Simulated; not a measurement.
# LuAs, r2SCAN: a self-consistent calculation at fixed positions

Program: an electronic-structure code (development build), plane waves with its own PAW datasets. The cell is a known structure type with other elements put in, at an estimated volume. It was generated, and needn't be a real material.

## Input

Lengths are in Å, energies in eV and positions fractional. Keys for the starting density, mixing and convergence are left out.

```yaml
crystal:
  lattice:
    - [0.0, 2.82865, 2.82865]
    - [2.82865, 0.0, 2.82865]
    - [2.82865, 2.82865, 0.0]
  atoms:
    - { symbol: Lu, position: [0.0, 0.0, 0.0] }
    - { symbol: As, position: [0.5, 0.5, 0.5] }
kpoints:
  mp_grid: { grid: [6, 6, 6], shift: [0.0, 0.0, 0.0] }
magnetization:
  spin_polarized: false
scf:
  occupations: { method: fermi_dirac }
  lower_state_search: "off"
hamiltonian:
  pseudopotentials: { kind: paw }
  xc: r2scan
basis:
  ecutwfc: 500
```

## Result

- Free energy: -19611.6843 eV per cell, -9805.8422 eV per atom (its zero depends on the PAW datasets)
- Energy extrapolated to zero smearing: -19611.6816 eV per cell
- Valence electrons: 40
- k-points at the start of the run: 16
- Spin: not polarised

Electrons near each atom are the smooth valence density's integral over a sphere (radii in Å: Lu 1.40, As 1.40). The spheres may overlap, only waves up to 11 Å⁻¹ are summed, and the values aren't ionic charges.

| Atom | Electrons |
|---|---|
| Lu 1 | 22.83 |
| As 2 | 14.36 |

Long-wave Fourier components of the smooth valence density, as its integral over the cell times exp(-iG·r), in electrons:

| h k l | d, Å | Re | Im |
|---|---|---|---|
| 0 0 1 | 3.266 | 7.25 | 0.00 |
| 0 1 0 | 3.266 | 7.25 | 0.00 |
| 1 0 0 | 3.266 | 7.25 | 0.00 |
| 1 1 1 | 3.266 | 7.25 | 0.00 |
| 0 1 1 | 2.829 | 26.3 | 0.00 |
| 1 0 1 | 2.829 | 26.3 | 0.00 |
| 1 1 0 | 2.829 | 26.3 | 0.00 |
| 0 1 -1 | 2.000 | 19.7 | 0.00 |
| 1 0 -1 | 2.000 | 19.7 | 0.00 |
| 1 1 2 | 2.000 | 19.7 | 0.00 |
| 1 -1 0 | 2.000 | 19.7 | 0.00 |
| 1 2 1 | 2.000 | 19.7 | 0.00 |
| 2 1 1 | 2.000 | 19.7 | 0.00 |
| 0 1 2 | 1.706 | 4.54 | 0.00 |

This state isn't known to be the ground state.
